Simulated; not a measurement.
# TlLa, BLYP: a self-consistent calculation at fixed positions

Program: an electronic-structure code (development build), plane waves with its own PAW datasets. The cell matches entry 1523872 of the Crystallography Open Database, at 0.960 times its volume per atom.

## Input

Lengths are in Å, energies in eV and positions fractional. Keys for the starting density, mixing and convergence are left out.

```yaml
crystal:
  lattice:
    - [3.88286218, 0.0, 0.0]
    - [0.0, 3.88286218, 0.0]
    - [0.0, 0.0, 3.88286218]
  atoms:
    - { symbol: Tl, position: [0.5, 0.5, 0.5] }
    - { symbol: La, position: [0.0, 0.0, 0.0] }
kpoints:
  mp_grid: { grid: [5, 5, 5], shift: [0.0, 0.0, 0.0] }
magnetization:
  spin_polarized: false
scf:
  occupations: { method: fermi_dirac, width: 0.0627 }
  lower_state_search: "off"
hamiltonian:
  pseudopotentials: { kind: paw }
  xc: blyp
basis:
  ecutwfc: 420
```

## Result

- Free energy: -17741.5687 eV per cell, -8870.7843 eV per atom (its zero depends on the PAW datasets)
- Energy extrapolated to zero smearing: -17741.5547 eV per cell
- Valence electrons: 24
- k-points at the start of the run: 10
- Spin: not polarised

Electrons near each atom are the smooth valence density's integral over a sphere (radii in Å: Tl 1.40, La 1.40). The spheres may overlap, only waves up to 11 Å⁻¹ are summed, and the values aren't ionic charges.

| Atom | Electrons |
|---|---|
| Tl 1 | 11.46 |
| La 2 | 8.27 |

Long-wave Fourier components of the smooth valence density, as its integral over the cell times exp(-iG·r), in electrons:

| h k l | d, Å | Re | Im |
|---|---|---|---|
| 0 0 1 | 3.883 | -3.03 | 0.00 |
| 0 1 0 | 3.883 | -3.03 | 0.00 |
| 1 0 0 | 3.883 | -3.03 | 0.00 |
| 0 1 1 | 2.746 | 9.59 | 0.00 |
| 0 1 -1 | 2.746 | 9.59 | 0.00 |
| 1 0 1 | 2.746 | 9.59 | 0.00 |
| 1 0 -1 | 2.746 | 9.59 | 0.00 |
| 1 1 0 | 2.746 | 9.59 | 0.00 |
| 1 -1 0 | 2.746 | 9.59 | 0.00 |
| 1 1 1 | 2.242 | -2.41 | 0.00 |
| 1 1 -1 | 2.242 | -2.41 | 0.00 |
| 1 -1 1 | 2.242 | -2.41 | 0.00 |
| 1 -1 -1 | 2.242 | -2.41 | 0.00 |
| 0 0 2 | 1.941 | 4.82 | 0.00 |

This state isn't known to be the ground state.
